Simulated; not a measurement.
# SrI2, r2SCAN: a self-consistent calculation at fixed positions

Program: an electronic-structure code (development build), plane waves with its own PAW datasets. The cell is a crystal's, with a point defect. It was generated, and needn't be a real material.

## Input

Lengths are in Å, energies in eV and positions fractional. Keys for the starting density, mixing and convergence are left out.

```yaml
crystal:
  lattice:
    - [2.373583, 3.98527, -0.271593]
    - [-2.291095, 3.937646, -0.148819]
    - [-0.190739, -0.377091, 6.927679]
  atoms:
    - { symbol: Sr, position: [0.081631, 0.925362, 0.065041] }
    - { symbol: I, position: [0.256194, 0.381039, 0.236335] }
    - { symbol: I, position: [0.678524, 0.644858, 0.789985] }
kpoints:
  mp_grid: { grid: [5, 5, 3], shift: [0.5, 0.5, 0.5] }
magnetization:
  spin_polarized: false
scf:
  occupations: { method: fermi_dirac, width: 0.0888 }
  lower_state_search: "off"
hamiltonian:
  pseudopotentials: { kind: paw }
  xc: r2scan
basis:
  ecutwfc: 500
```

## Result

- Free energy: -18614.5448 eV per cell, -6204.8483 eV per atom (its zero depends on the PAW datasets)
- Energy extrapolated to zero smearing: -18614.5448 eV per cell
- Valence electrons: 44
- k-points at the start of the run: 38
- Spin: not polarised

Electrons near each atom are the smooth valence density's integral over a sphere (radii in Å: Sr 1.40, I 1.40). The spheres may overlap, only waves up to 11 Å⁻¹ are summed, and the values aren't ionic charges.

| Atom | Electrons |
|---|---|
| Sr 1 | 8.29 |
| I 2 | 15.38 |
| I 3 | 15.16 |

Long-wave Fourier components of the smooth valence density, as its integral over the cell times exp(-iG·r), in electrons:

| h k l | d, Å | Re | Im |
|---|---|---|---|
| 0 0 1 | 6.891 | 12.6 | -3.57 |
| 1 0 0 | 4.040 | -0.57 | -4.31 |
| 0 1 0 | 3.983 | -11.4 | 4.12 |
| 1 1 0 | 3.944 | -7.59 | -1.94 |
| 1 0 -1 | 3.648 | 26.4 | 5.55 |
| 1 1 -1 | 3.592 | -15.7 | -2.41 |
| 0 1 -1 | 3.462 | 17.3 | 4.13 |
| 0 0 2 | 3.446 | -17.3 | -0.46 |
| 0 1 1 | 3.435 | -13.4 | 3.49 |
| 1 0 1 | 3.343 | -18.8 | -6.90 |
| 1 1 1 | 3.276 | 20.4 | -1.56 |
| 1 0 -2 | 2.761 | 13.8 | 5.20 |
| 1 1 -2 | 2.743 | 7.28 | 4.14 |
| 0 1 -2 | 2.618 | 16.8 | 5.09 |

This state isn't known to be the ground state.
